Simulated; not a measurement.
# Cd2Er4S8, r2SCAN: a self-consistent calculation at fixed positions

Program: an electronic-structure code (development build), plane waves with its own PAW datasets. The cell is a slab in vacuum. It was generated, and needn't be a real material.

## Input

Lengths are in Å, energies in eV and positions fractional. Keys for the starting density, mixing and convergence are left out.

```yaml
crystal:
  lattice:
    - [7.492177, 0.0, 0.0]
    - [3.464383, -6.835773, 0.0]
    - [0.0, 0.0, 18.833929]
  atoms:
    - { symbol: Cd, position: [0.435193, 0.444233, 0.30016] }
    - { symbol: Cd, position: [0.096348, 0.112092, 0.229095] }
    - { symbol: Er, position: [0.586262, 0.620415, 0.103832] }
    - { symbol: Er, position: [0.132501, 0.56092, 0.093964] }
    - { symbol: Er, position: [0.604862, 0.079193, 0.093691] }
    - { symbol: Er, position: [0.749114, 0.79911, 0.272038] }
    - { symbol: S, position: [0.275451, 0.276924, 0.016686] }
    - { symbol: S, position: [0.465158, 0.906017, 0.174985] }
    - { symbol: S, position: [0.294394, 0.731008, 0.025678] }
    - { symbol: S, position: [0.77546, 0.794718, 0.032603] }
    - { symbol: S, position: [0.737979, 0.298854, 0.026732] }
    - { symbol: S, position: [0.891991, 0.97168, 0.180291] }
    - { symbol: S, position: [0.44279, 0.435753, 0.176798] }
    - { symbol: S, position: [0.909614, 0.446527, 0.182478] }
kpoints:
  mp_grid: { grid: [3, 3, 1], shift: [0.0, 0.0, 0.0] }
magnetization:
  spin_polarized: false
scf:
  occupations: { method: gaussian, width: 0.0434 }
  lower_state_search: standard
hamiltonian:
  pseudopotentials: { kind: paw }
  xc: r2scan
basis:
  ecutwfc: 500
```

## Result

- Free energy: -72180.4083 eV per cell, -5155.7434 eV per atom (its zero depends on the PAW datasets)
- Energy extrapolated to zero smearing: -72180.3505 eV per cell
- Valence electrons: 176
- k-points at the start of the run: 5
- Spin: not polarised

Electrons near each atom are the smooth valence density's integral over a sphere (radii in Å: Cd 1.40, Er 1.40, S 1.32). The spheres may overlap, only waves up to 11 Å⁻¹ are summed, and the values aren't ionic charges.

| Atom | Electrons |
|---|---|
| Cd 1 | 18.71 |
| Cd 2 | 18.67 |
| Er 3 | 20.29 |
| Er 4 | 20.10 |
| Er 5 | 20.28 |
| Er 6 | 19.94 |
| S 7 | 5.23 |
| S 8 | 5.56 |
| S 9 | 5.27 |
| S 10 | 5.47 |
| S 11 | 5.11 |
| S 12 | 5.42 |
| S 13 | 5.51 |
| S 14 | 5.38 |

Long-wave Fourier components of the smooth valence density, as its integral over the cell times exp(-iG·r), in electrons:

| h k l | d, Å | Re | Im |
|---|---|---|---|
| 0 0 1 | 18.834 | 80.5 | -122 |
| 0 0 2 | 9.417 | -25.1 | -71.0 |
| 0 1 0 | 6.836 | -14.7 | 12.3 |
| 1 0 0 | 6.683 | -24.6 | 12.9 |
| 1 1 0 | 6.455 | -9.14 | 19.9 |
| 0 1 1 | 6.426 | 1.10 | 13.5 |
| 0 1 -1 | 6.426 | -15.7 | 0.59 |
| 1 0 1 | 6.298 | -0.39 | 19.6 |
| 1 0 -1 | 6.298 | -21.1 | -8.55 |
| 0 0 3 | 6.278 | -1.77 | -15.9 |
| 1 1 1 | 6.106 | 0.73 | 15.3 |
| 1 1 -1 | 6.106 | -17.3 | 4.19 |
| 0 1 2 | 5.532 | -2.48 | 3.69 |
| 0 1 -2 | 5.532 | -17.7 | -1.80 |

This state isn't known to be the ground state.
